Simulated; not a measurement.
# Be4C2, PBE: a self-consistent calculation at fixed positions

Program: an electronic-structure code (development build), plane waves with its own PAW datasets. The cell is strained, with displaced atoms. It was generated, and needn't be a real material.

## Input

Lengths are in Å, energies in eV and positions fractional. Keys for the starting density, mixing and convergence are left out.

```yaml
crystal:
  lattice:
    - [-4.268037, 2.096021, 2.086216]
    - [2.185067, -0.011384, 2.199697]
    - [2.177431, 2.186593, -0.003747]
  atoms:
    - { symbol: Be, position: [0.113124, 0.312156, 0.369543] }
    - { symbol: Be, position: [0.634391, 0.936086, 0.872136] }
    - { symbol: Be, position: [0.40514, 0.08787, 0.170365] }
    - { symbol: Be, position: [0.859832, 0.61867, 0.627738] }
    - { symbol: C, position: [0.965943, 0.059468, 0.908911] }
    - { symbol: C, position: [0.49104, 0.506881, 0.515686] }
kpoints:
  mp_grid: { grid: [4, 7, 7], shift: [0.5, 0.0, 0.0] }
magnetization:
  spin_polarized: false
scf:
  occupations: { method: fermi_dirac }
  lower_state_search: "off"
hamiltonian:
  pseudopotentials: { kind: paw }
  xc: pbe
basis:
  ecutwfc: 420
```

## Result

- Free energy: -873.0567 eV per cell, -145.5094 eV per atom (its zero depends on the PAW datasets)
- Energy extrapolated to zero smearing: -873.0566 eV per cell
- Valence electrons: 16
- k-points at the start of the run: 98
- Spin: not polarised

Electrons near each atom are the smooth valence density's integral over a sphere (radii in Å: Be 1.31, C 1.06). The spheres may overlap, only waves up to 11 Å⁻¹ are summed, and the values aren't ionic charges.

| Atom | Electrons |
|---|---|
| Be 1 | 3.05 |
| Be 2 | 3.55 |
| Be 3 | 3.07 |
| Be 4 | 3.45 |
| C 5 | 4.24 |
| C 6 | 4.20 |

Long-wave Fourier components of the smooth valence density, as its integral over the cell times exp(-iG·r), in electrons:

| h k l | d, Å | Re | Im |
|---|---|---|---|
| 1 0 0 | 4.880 | -0.17 | 0.95 |
| 0 1 0 | 2.652 | 0.15 | -0.89 |
| 0 0 1 | 2.640 | -0.43 | 1.41 |
| 1 -1 -1 | 2.629 | -0.19 | -0.19 |
| 1 -1 0 | 2.530 | 3.58 | 1.41 |
| 1 0 -1 | 2.518 | 4.04 | -0.42 |
| 0 1 1 | 2.513 | 3.99 | 0.05 |
| 2 0 0 | 2.440 | 3.70 | 1.04 |
| 1 1 0 | 2.171 | 2.37 | -0.28 |
| 1 0 1 | 2.166 | 1.86 | 1.18 |
| 2 -1 -1 | 2.157 | 2.25 | 0.82 |
| 2 -1 0 | 1.983 | -0.22 | 0.74 |
| 2 0 -1 | 1.977 | -0.01 | -0.39 |
| 1 1 1 | 1.976 | -0.21 | 0.74 |

This state isn't known to be the ground state.
